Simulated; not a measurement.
# K2F6Cu2, r2SCAN +U: a self-consistent calculation at fixed positions

Program: an electronic-structure code (development build), plane waves with its own PAW datasets. The cell matches entry 1533536 of the Crystallography Open Database, at 0.976 times its volume per atom.

## Input

Lengths are in Å, energies in eV and positions fractional. Keys for the starting density, mixing and convergence are left out.

```yaml
crystal:
  lattice:
    - [-2.907925, 2.907925, 3.891748]
    - [2.907925, -2.907925, 3.891748]
    - [2.907925, 2.907925, -3.891748]
  atoms:
    - { symbol: K, position: [0.0, 0.0, 0.0] }
    - { symbol: K, position: [0.5, 0.5, 0.0] }
    - { symbol: F, position: [0.72768, 0.22768, 0.95536] }
    - { symbol: F, position: [0.22768, 0.27232, 0.5] }
    - { symbol: F, position: [0.27232, 0.77232, 0.04464] }
    - { symbol: F, position: [0.77232, 0.72768, 0.5] }
    - { symbol: Cu, position: [0.5, 0.0, 0.5] }
    - { symbol: Cu, position: [0.0, 0.5, 0.5] }
    - { symbol: F, position: [0.75, 0.25, 0.5] }
    - { symbol: F, position: [0.25, 0.75, 0.5] }
kpoints:
  mp_grid: { grid: [4, 4, 5], shift: [0.0, 0.0, 0.0] }
magnetization:
  spin_polarized: false
scf:
  occupations: { method: gaussian, width: 0.0161 }
  lower_state_search: "off"
hamiltonian:
  pseudopotentials: { kind: paw }
  xc: r2scan
  hubbard:
    projectors: all-electron-ortho-atomic
    sites: [{ species: Cu, l: d, u_eff: 3.13 }]
basis:
  ecutwfc: 500
```

## Result

- Free energy: -21202.7997 eV per cell, -2120.2800 eV per atom (its zero depends on the PAW datasets)
- Energy extrapolated to zero smearing: -21202.7993 eV per cell
- Valence electrons: 98
- k-points at the start of the run: 27
- Spin: not polarised

Electrons near each atom are the smooth valence density's integral over a sphere (radii in Å: K 1.40, F 0.96, Cu 1.40). The spheres may overlap, only waves up to 11 Å⁻¹ are summed, and the values aren't ionic charges.

| Atom | Electrons |
|---|---|
| K 1 | 8.56 |
| K 2 | 8.56 |
| F 3 | 6.84 |
| F 4 | 6.84 |
| F 5 | 6.84 |
| F 6 | 6.84 |
| Cu 7 | 19.09 |
| Cu 8 | 19.09 |
| F 9 | 6.71 |
| F 10 | 6.71 |

Eigenvalues of the Hubbard occupation matrices (for one spin):

- Cu 7 3d: 0.72 0.96 1.00 1.00 1.00
- Cu 8 3d: 0.72 0.96 1.00 1.00 1.00

Long-wave Fourier components of the smooth valence density, as its integral over the cell times exp(-iG·r), in electrons:

| h k l | d, Å | Re | Im |
|---|---|---|---|
| 0 0 1 | 4.112 | -32.3 | 0.00 |
| 1 -1 0 | 4.112 | -32.3 | 0.00 |
| 1 1 -1 | 3.892 | 56.5 | 0.00 |
| 1 -1 1 | 2.908 | 28.2 | 0.00 |
| 1 -1 -1 | 2.908 | 28.2 | 0.00 |
| 0 2 -1 | 2.827 | -8.12 | 0.00 |
| 1 1 0 | 2.827 | -8.12 | 0.00 |
| 2 0 -1 | 2.827 | -8.12 | 0.00 |
| 1 1 -2 | 2.827 | -8.12 | 0.00 |
| 1 -2 0 | 2.467 | -5.32 | 0.00 |
| 2 -1 -1 | 2.467 | -5.32 | 0.00 |
| 0 1 1 | 2.467 | 5.32 | 0.00 |
| 0 1 -2 | 2.467 | -5.32 | 0.00 |
| 1 0 1 | 2.467 | -5.32 | 0.00 |

This state isn't known to be the ground state.
